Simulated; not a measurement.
# Y2CI2, PBE: a self-consistent calculation at fixed positions

Program: an electronic-structure code (development build), plane waves with its own PAW datasets. The cell is a crystal's, with a point defect. It was generated, and needn't be a real material.

## Input

Lengths are in Å, energies in eV and positions fractional. Keys for the starting density, mixing and convergence are left out.

```yaml
crystal:
  lattice:
    - [0.026196, 3.905966, 0.014889]
    - [3.469762, -1.928677, 0.027745]
    - [0.423569, -0.036377, -10.485669]
  atoms:
    - { symbol: "Y", position: [0.154829, 0.301685, 0.862121] }
    - { symbol: "Y", position: [0.874798, 0.72926, 0.14484] }
    - { symbol: C, position: [0.557035, 0.134843, 0.029148] }
    - { symbol: I, position: [0.166083, 0.336843, 0.333103] }
    - { symbol: I, position: [0.83861, 0.67271, 0.666077] }
kpoints:
  mp_grid: { grid: [5, 5, 2], shift: [0.5, 0.0, 0.0] }
magnetization:
  spin_polarized: false
scf:
  occupations: { method: fermi_dirac }
  lower_state_search: "off"
hamiltonian:
  pseudopotentials: { kind: paw }
  xc: pbe
basis:
  ecutwfc: 420
```

## Result

- Free energy: -22978.2804 eV per cell, -4595.6561 eV per atom (its zero depends on the PAW datasets)
- Energy extrapolated to zero smearing: -22978.2787 eV per cell
- Valence electrons: 60
- k-points at the start of the run: 26
- Spin: not polarised

Electrons near each atom are the smooth valence density's integral over a sphere (radii in Å: Y 1.40, C 1.06, I 1.40). The spheres may overlap, only waves up to 11 Å⁻¹ are summed, and the values aren't ionic charges.

| Atom | Electrons |
|---|---|
| Y 1 | 8.79 |
| Y 2 | 8.87 |
| C 3 | 3.46 |
| I 4 | 15.21 |
| I 5 | 15.17 |

Long-wave Fourier components of the smooth valence density, as its integral over the cell times exp(-iG·r), in electrons:

| h k l | d, Å | Re | Im |
|---|---|---|---|
| 0 0 1 | 10.489 | 0.46 | -1.08 |
| 0 0 2 | 5.245 | -14.0 | -1.20 |
| 0 0 3 | 3.496 | 14.5 | -0.62 |
| 0 1 0 | 3.481 | -12.1 | -1.60 |
| 1 0 0 | 3.427 | 16.6 | 0.11 |
| 1 -1 0 | 3.386 | 15.7 | -1.13 |
| 0 1 1 | 3.334 | -2.66 | -2.93 |
| 0 1 -1 | 3.274 | 13.6 | -1.60 |
| 1 0 1 | 3.265 | -12.6 | 0.33 |
| 1 0 -1 | 3.249 | 5.63 | 0.50 |
| 1 -1 -1 | 3.243 | -12.3 | -1.65 |
| 1 -1 1 | 3.203 | 5.77 | -0.63 |
| 0 1 2 | 2.942 | 30.8 | -4.20 |
| 1 0 2 | 2.880 | 13.9 | 0.53 |

This state isn't known to be the ground state.
